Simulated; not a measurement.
# Ga2Os2Er, r2SCAN +U: a self-consistent calculation at fixed positions

Program: an electronic-structure code (development build), plane waves with its own PAW datasets. The cell is a known structure type with other elements put in, at an estimated volume. It was generated, and needn't be a real material.

## Input

Lengths are in Å, energies in eV and positions fractional. Keys for the starting density, mixing and convergence are left out.

```yaml
crystal:
  lattice:
    - [0.0, 4.01356378, 0.0]
    - [4.01356378, 0.0, 0.0]
    - [2.00678189, 2.00678189, -5.35922053]
  atoms:
    - { symbol: Ga, position: [0.378, 0.378, 0.244] }
    - { symbol: Ga, position: [0.622, 0.622, 0.756] }
    - { symbol: Os, position: [0.75, 0.25, 0.5] }
    - { symbol: Os, position: [0.25, 0.75, 0.5] }
    - { symbol: Er, position: [0.0, 0.0, 0.0] }
kpoints:
  mp_grid: { grid: [5, 5, 4], shift: [0.0, 0.0, 0.5] }
magnetization:
  spin_polarized: false
scf:
  occupations: { method: fermi_dirac }
hamiltonian:
  pseudopotentials: { kind: paw }
  xc: r2scan
  hubbard: { projectors: atomic, sites: [{ species: Os, l: d, u_eff: 2.76 }] }
basis:
  ecutwfc: 500
```

## Result

- Free energy: -42469.1713 eV per cell, -8493.8343 eV per atom (its zero depends on the PAW datasets)
- Energy extrapolated to zero smearing: -42468.9403 eV per cell
- Valence electrons: 80
- k-points at the start of the run: 50 (the crystal's symmetry wasn't imposed)
- Spin: not polarised

Electrons near each atom are the smooth valence density's integral over a sphere (radii in Å: Ga 1.40, Os 1.40, Er 1.40). The spheres may overlap, only waves up to 11 Å⁻¹ are summed, and the values aren't ionic charges.

| Atom | Electrons |
|---|---|
| Ga 1 | 12.82 |
| Ga 2 | 12.82 |
| Os 3 | 15.12 |
| Os 4 | 15.12 |
| Er 5 | 19.95 |

Eigenvalues of the Hubbard occupation matrices (for one spin):

- Os 3 5d: 0.79 0.81 0.81 0.81 0.87
- Os 4 5d: 0.79 0.81 0.81 0.81 0.87

Long-wave Fourier components of the smooth valence density, as its integral over the cell times exp(-iG·r), in electrons:

| h k l | d, Å | Re | Im |
|---|---|---|---|
| 0 0 1 | 5.359 | -7.05 | 0.00 |
| 0 1 0 | 3.759 | 1.82 | 0.00 |
| 0 1 1 | 3.759 | 1.82 | 0.00 |
| 1 0 0 | 3.759 | 1.82 | 0.00 |
| 1 0 1 | 3.759 | 1.82 | 0.00 |
| 1 1 1 | 2.838 | 14.4 | 0.00 |
| 1 -1 0 | 2.838 | 14.4 | 0.00 |
| 0 0 2 | 2.680 | 12.3 | 0.00 |
| 0 1 2 | 2.669 | 24.7 | 0.00 |
| 0 1 -1 | 2.669 | 24.7 | 0.00 |
| 1 0 2 | 2.669 | 24.7 | 0.00 |
| 1 0 -1 | 2.669 | 24.7 | 0.00 |
| 1 1 0 | 2.508 | 28.1 | 0.00 |
| 1 1 2 | 2.508 | 28.1 | 0.00 |

This state isn't known to be the ground state.
